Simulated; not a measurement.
# SrSnHGa, LDA: a self-consistent calculation at fixed positions

Program: an electronic-structure code (development build), plane waves with its own PAW datasets. The cell matches entry 4124022 of the Crystallography Open Database, at 1.005 times its volume per atom.

## Input

Lengths are in Å, energies in eV and positions fractional. Keys for the starting density, mixing and convergence are left out.

```yaml
crystal:
  lattice:
    - [4.49038823, 0.0, 0.0]
    - [-2.24519411, 3.888795, 0.0]
    - [0.0, 0.0, 5.19987137]
  atoms:
    - { symbol: Sr, position: [0.0, 0.0, 0.0] }
    - { symbol: Sn, position: [0.3333, 0.6667, 0.4521] }
    - { symbol: H, position: [0.6667, 0.3333, 0.9366] }
    - { symbol: Ga, position: [0.6667, 0.3333, 0.6006] }
kpoints:
  mp_grid: { grid: [5, 5, 4], shift: [0.0, 0.0, 0.5] }
magnetization:
  spin_polarized: false
scf:
  occupations: { method: fermi_dirac, width: 0.0823 }
  lower_state_search: "off"
hamiltonian:
  pseudopotentials: { kind: paw }
  xc: lda
basis:
  ecutwfc: 420
```

## Result

- Free energy: -13048.4226 eV per cell, -3262.1057 eV per atom (its zero depends on the PAW datasets)
- Energy extrapolated to zero smearing: -13048.4211 eV per cell
- Valence electrons: 38
- k-points at the start of the run: 30
- Spin: not polarised

Electrons near each atom are the smooth valence density's integral over a sphere (radii in Å: Sr 1.40, Sn 1.40, H 0.66, Ga 1.40). The spheres may overlap, only waves up to 11 Å⁻¹ are summed, and the values aren't ionic charges.

| Atom | Electrons |
|---|---|
| Sr 1 | 8.01 |
| Sn 2 | 12.37 |
| H 3 | 0.63 |
| Ga 4 | 12.13 |

Long-wave Fourier components of the smooth valence density, as its integral over the cell times exp(-iG·r), in electrons:

| h k l | d, Å | Re | Im |
|---|---|---|---|
| 0 0 1 | 5.200 | -11.9 | 3.62 |
| 1 0 0 | 3.889 | -4.61 | 0.98 |
| 0 1 0 | 3.889 | -4.61 | -0.98 |
| 1 -1 0 | 3.889 | -4.62 | -0.98 |
| 1 0 1 | 3.114 | 5.05 | -0.55 |
| 1 0 -1 | 3.114 | 19.4 | 2.65 |
| 0 1 1 | 3.114 | 19.4 | -2.65 |
| 0 1 -1 | 3.114 | 5.05 | 0.55 |
| 1 -1 1 | 3.114 | 19.4 | -2.65 |
| 1 -1 -1 | 3.114 | 5.06 | 0.55 |
| 0 0 2 | 2.600 | 12.6 | -3.54 |
| 1 1 0 | 2.245 | 17.0 | 0.00 |
| 2 -1 0 | 2.245 | 17.0 | 0.00 |
| 1 -2 0 | 2.245 | 17.0 | 0.00 |

This state isn't known to be the ground state.
